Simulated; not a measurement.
# CsCr, PBE: a self-consistent calculation at fixed positions

Program: an electronic-structure code (development build), plane waves with its own PAW datasets. The system is an isolated atom, molecule or cluster in a periodic box.

## Input

Lengths are in Å, energies in eV and positions fractional. Keys for the starting density, mixing and convergence are left out.

```yaml
crystal:
  lattice:
    - [9.334917, 0.0, 0.0]
    - [0.0, 12.963398, 0.0]
    - [0.0, 0.0, 8.93464]
  atoms:
    - { symbol: Cs, position: [0.440820756, 0.313821479, 0.457268077], spin: 3.0 }
    - { symbol: Cr, position: [0.559179244, 0.686178521, 0.542731923], spin: 0.15 }
kpoints:
  mp_grid: { grid: [1, 1, 1], shift: [0.0, 0.0, 0.0] }
magnetization:
  spin_polarized: true
scf:
  occupations: { method: methfessel_paxton, width: 0.0179 }
  lower_state_search: "off"
hamiltonian:
  pseudopotentials: { kind: paw }
  xc: pbe
basis:
  ecutwfc: 420
```

## Result

- Free energy: -9044.1629 eV per cell, -4522.0814 eV per atom (its zero depends on the PAW datasets)
- Valence electrons: 23
- Spin: collinear
- Total spin moment of the cell: about -5.0 μB

Electrons near each atom are the smooth valence density's integral over a sphere (radii in Å: Cs 1.40, Cr 1.40). The spheres may overlap, only waves up to 11 Å⁻¹ are summed, and the values aren't ionic charges. The spin moments are the program's own, from other spheres that don't overlap.

| Atom | Electrons | Spin moment, μB |
|---|---|---|
| Cs 1 | 6.65 | 0.15 |
| Cr 2 | 12.77 | -5.41 |

Long-wave Fourier components of the smooth valence density, as its integral over the cell times exp(-iG·r), in electrons:

| h k l | d, Å | Re | Im |
|---|---|---|---|
| 0 1 0 | 12.963 | -8.67 | 5.25 |
| 1 0 0 | 9.335 | -19.6 | 2.12 |
| 0 0 1 | 8.935 | -20.1 | 1.56 |
| 1 1 0 | 7.575 | 0.71 | -5.95 |
| 1 -1 0 | 7.575 | 14.1 | 4.22 |
| 0 1 1 | 7.357 | 2.75 | -5.92 |
| 0 1 -1 | 7.357 | 12.5 | -4.64 |
| 0 2 0 | 6.482 | -13.3 | -4.36 |
| 1 0 1 | 6.455 | 15.5 | -3.59 |
| 1 0 -1 | 6.455 | 19.2 | -0.62 |
| 1 1 1 | 5.778 | 4.33 | 5.94 |
| 1 1 -1 | 5.778 | -5.52 | 5.80 |
| 1 -1 1 | 5.778 | -16.1 | -3.05 |
| 1 -1 -1 | 5.778 | -9.05 | -5.31 |

This state isn't known to be the ground state.
